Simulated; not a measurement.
# Tl2S4Cr2, PBE: a self-consistent calculation at fixed positions

Program: an electronic-structure code (development build), plane waves with its own PAW datasets. The cell matches entry 1530653 of the Crystallography Open Database, at 1.031 times its volume per atom.

## Input

Lengths are in Å, energies in eV and positions fractional. Keys for the starting density, mixing and convergence are left out.

```yaml
crystal:
  lattice:
    - [0.0, 2.0637561, 14.76426303]
    - [-1.7872698, -1.03188815, 14.76426303]
    - [1.7872698, -1.03188815, 14.76426303]
  atoms:
    - { symbol: Tl, position: [0.08335, 0.08335, 0.08335] }
    - { symbol: Tl, position: [0.58335, 0.58335, 0.58335] }
    - { symbol: S, position: [0.195, 0.195, 0.195] }
    - { symbol: S, position: [0.695, 0.695, 0.695] }
    - { symbol: Cr, position: [0.0, 0.0, 0.0] }
    - { symbol: Cr, position: [0.5, 0.5, 0.5] }
    - { symbol: S, position: [0.305, 0.305, 0.305] }
    - { symbol: S, position: [0.805, 0.805, 0.805] }
kpoints:
  mp_grid: { grid: [6, 6, 6], shift: [0.5, 0.5, 0.5] }
magnetization:
  spin_polarized: true
scf:
  occupations: { method: gaussian, width: 0.0497 }
hamiltonian:
  pseudopotentials: { kind: paw }
  xc: pbe
basis:
  ecutwfc: 420
```

## Result

- Free energy: -33256.6715 eV per cell, -4157.0839 eV per atom (its zero depends on the PAW datasets)
- Energy extrapolated to zero smearing: -33256.6707 eV per cell
- Valence electrons: 78
- k-points at the start of the run: 28
- Spin: collinear
- Total spin moment of the cell: about 6.0 μB

Electrons near each atom are the smooth valence density's integral over a sphere (radii in Å: Tl 1.40, S 1.32, Cr 1.40). The spheres may overlap, only waves up to 11 Å⁻¹ are summed, and the values aren't ionic charges. The spin moments are the program's own, from other spheres that don't overlap.

| Atom | Electrons | Spin moment, μB |
|---|---|---|
| Tl 1 | 11.17 | 0.01 |
| Tl 2 | 11.17 | 0.01 |
| S 3 | 5.40 | -0.05 |
| S 4 | 5.40 | -0.05 |
| Cr 5 | 13.41 | 2.69 |
| Cr 6 | 13.41 | 2.69 |
| S 7 | 5.40 | -0.04 |
| S 8 | 5.40 | -0.04 |

Long-wave Fourier components of the smooth valence density, as its integral over the cell times exp(-iG·r), in electrons:

| h k l | d, Å | Re | Im |
|---|---|---|---|
| 2 2 2 | 7.382 | 13.1 | 0.02 |
| 4 4 4 | 3.691 | 29.9 | -0.02 |
| 0 1 1 | 3.066 | 17.5 | -12.3 |
| 1 0 1 | 3.066 | 17.5 | -12.3 |
| 1 1 0 | 3.066 | 17.5 | -12.3 |
| 2 1 1 | 2.981 | 13.7 | -11.9 |
| 1 1 2 | 2.981 | 13.7 | -11.9 |
| 1 2 1 | 2.981 | 13.7 | -11.9 |
| 2 3 3 | 2.702 | 3.25 | 10.7 |
| 3 3 2 | 2.702 | 3.25 | 10.7 |
| 3 2 3 | 2.702 | 3.25 | 10.7 |
| 4 3 3 | 2.537 | 29.2 | 9.82 |
| 3 4 3 | 2.537 | 29.2 | 9.82 |
| 3 3 4 | 2.537 | 29.2 | 9.82 |

This state isn't known to be the ground state.
